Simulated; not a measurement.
# LaB2Au2, HSE06: a self-consistent calculation at fixed positions

Program: an electronic-structure code (development build), plane waves with its own PAW datasets. The cell is a known structure type with other elements put in, at an estimated volume. It was generated, and needn't be a real material.

## Input

Lengths are in Å, energies in eV and positions fractional. Keys for the starting density, mixing and convergence are left out.

```yaml
crystal:
  lattice:
    - [0.0, 4.084794, 0.0]
    - [4.084794, 0.0, 0.0]
    - [2.042397, 2.042397, -4.794005]
  atoms:
    - { symbol: La, position: [0.0, 0.0, 0.0] }
    - { symbol: B, position: [0.39, 0.39, 0.22] }
    - { symbol: B, position: [0.61, 0.61, 0.78] }
    - { symbol: Au, position: [0.75, 0.25, 0.5] }
    - { symbol: Au, position: [0.25, 0.75, 0.5] }
kpoints:
  mp_grid: { grid: [3, 3, 3], shift: [0, 0, 0] }
magnetization:
  spin_polarized: false
scf:
  occupations: { method: fermi_dirac }
hamiltonian:
  pseudopotentials: { kind: paw }
  xc: hse06
basis:
  ecutwfc: 420
```

## Result

The hybrid ran on the mesh above. Its free energy and density were then corrected to a 5×5×4 mesh, by adding the change that a PBE run showed between the two meshes.

- Free energy: -32870.7676 eV per cell, -6574.1535 eV per atom (its zero depends on the PAW datasets)
- Valence electrons: 55
- k-points at the start of the run: 6
- Spin: not polarised

Electrons near each atom are the smooth valence density's integral over a sphere (radii in Å: La 1.40, B 1.15, Au 1.40). The spheres may overlap, only waves up to 11 Å⁻¹ are summed, and the values aren't ionic charges.

| Atom | Electrons |
|---|---|
| La 1 | 8.22 |
| B 2 | 2.49 |
| B 3 | 2.49 |
| Au 4 | 18.06 |
| Au 5 | 18.06 |

Long-wave Fourier components of the smooth valence density, as its integral over the cell times exp(-iG·r), in electrons:

| h k l | d, Å | Re | Im |
|---|---|---|---|
| 0 0 1 | 4.794 | -23.1 | 0.00 |
| 0 1 0 | 3.758 | 2.75 | 0.00 |
| 0 1 1 | 3.758 | 2.75 | 0.00 |
| 1 0 0 | 3.758 | 2.75 | 0.00 |
| 1 0 1 | 3.758 | 2.75 | 0.00 |
| 1 1 1 | 2.888 | -16.5 | 0.00 |
| 1 -1 0 | 2.888 | -16.5 | 0.00 |
| 0 1 2 | 2.517 | 3.57 | 0.00 |
| 0 1 -1 | 2.517 | 3.58 | 0.00 |
| 1 0 2 | 2.517 | 3.57 | 0.00 |
| 1 0 -1 | 2.517 | 3.58 | 0.00 |
| 1 1 0 | 2.474 | 22.2 | 0.00 |
| 1 1 2 | 2.474 | 22.2 | 0.00 |
| 1 -1 1 | 2.474 | 22.2 | 0.00 |

This state isn't known to be the ground state.
